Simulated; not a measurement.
# RbAlF5, RPBE: a self-consistent calculation at fixed positions

Program: an electronic-structure code (development build), plane waves with its own PAW datasets. The cell is a known structure type with other elements put in, at an estimated volume. It was generated, and needn't be a real material.

## Input

Lengths are in Å, energies in eV and positions fractional. Keys for the starting density, mixing and convergence are left out.

```yaml
crystal:
  lattice:
    - [0.0, 0.0, 3.945093]
    - [4.119259, -3.439508, 1.972546]
    - [4.119259, 3.439508, -1.972546]
  atoms:
    - { symbol: Rb, position: [0.0, 0.0, 0.0] }
    - { symbol: Al, position: [0.0, 0.5, 0.5] }
    - { symbol: F, position: [0.0, 0.742, 0.742] }
    - { symbol: F, position: [0.0, 0.258, 0.258] }
    - { symbol: F, position: [0.5, 0.5, 0.5] }
    - { symbol: F, position: [0.709, 0.791, 0.209] }
    - { symbol: F, position: [0.291, 0.209, 0.791] }
kpoints:
  mp_grid: { grid: [5, 4, 4], shift: [0.0, 0.0, 0.0] }
magnetization:
  spin_polarized: false
scf:
  occupations: { method: methfessel_paxton, width: 0.1263 }
  lower_state_search: "off"
hamiltonian:
  pseudopotentials: { kind: paw }
  xc: rpbe
basis:
  ecutwfc: 420
```

## Result

- Free energy: -7868.8995 eV per cell, -1124.1285 eV per atom (its zero depends on the PAW datasets)
- Energy extrapolated to zero smearing: -7868.8962 eV per cell
- Valence electrons: 47
- k-points at the start of the run: 27
- Spin: not polarised

Electrons near each atom are the smooth valence density's integral over a sphere (radii in Å: Rb 1.40, Al 1.40, F 0.96). The spheres may overlap, only waves up to 11 Å⁻¹ are summed, and the values aren't ionic charges.

| Atom | Electrons |
|---|---|
| Rb 1 | 7.71 |
| Al 2 | 2.50 |
| F 3 | 6.67 |
| F 4 | 6.67 |
| F 5 | 6.73 |
| F 6 | 6.67 |
| F 7 | 6.67 |

Long-wave Fourier components of the smooth valence density, as its integral over the cell times exp(-iG·r), in electrons:

| h k l | d, Å | Re | Im |
|---|---|---|---|
| 0 0 1 | 5.280 | 1.46 | 0.00 |
| 0 1 0 | 5.280 | 1.46 | 0.00 |
| 0 1 1 | 4.119 | 12.9 | 0.00 |
| 1 0 -1 | 3.558 | -2.09 | 0.00 |
| 1 1 0 | 3.558 | -2.09 | 0.00 |
| 0 1 -1 | 3.439 | 12.7 | 0.00 |
| 1 0 0 | 3.422 | 8.20 | 0.00 |
| 1 1 -1 | 3.422 | 8.20 | 0.00 |
| 0 0 2 | 2.640 | -10.3 | 0.00 |
| 0 2 0 | 2.640 | -10.3 | 0.00 |
| 1 0 -2 | 2.632 | -14.1 | 0.00 |
| 1 1 1 | 2.632 | -14.1 | 0.00 |
| 1 2 0 | 2.632 | -14.1 | 0.00 |
| 1 -1 -1 | 2.632 | -14.1 | 0.00 |

This state isn't known to be the ground state.
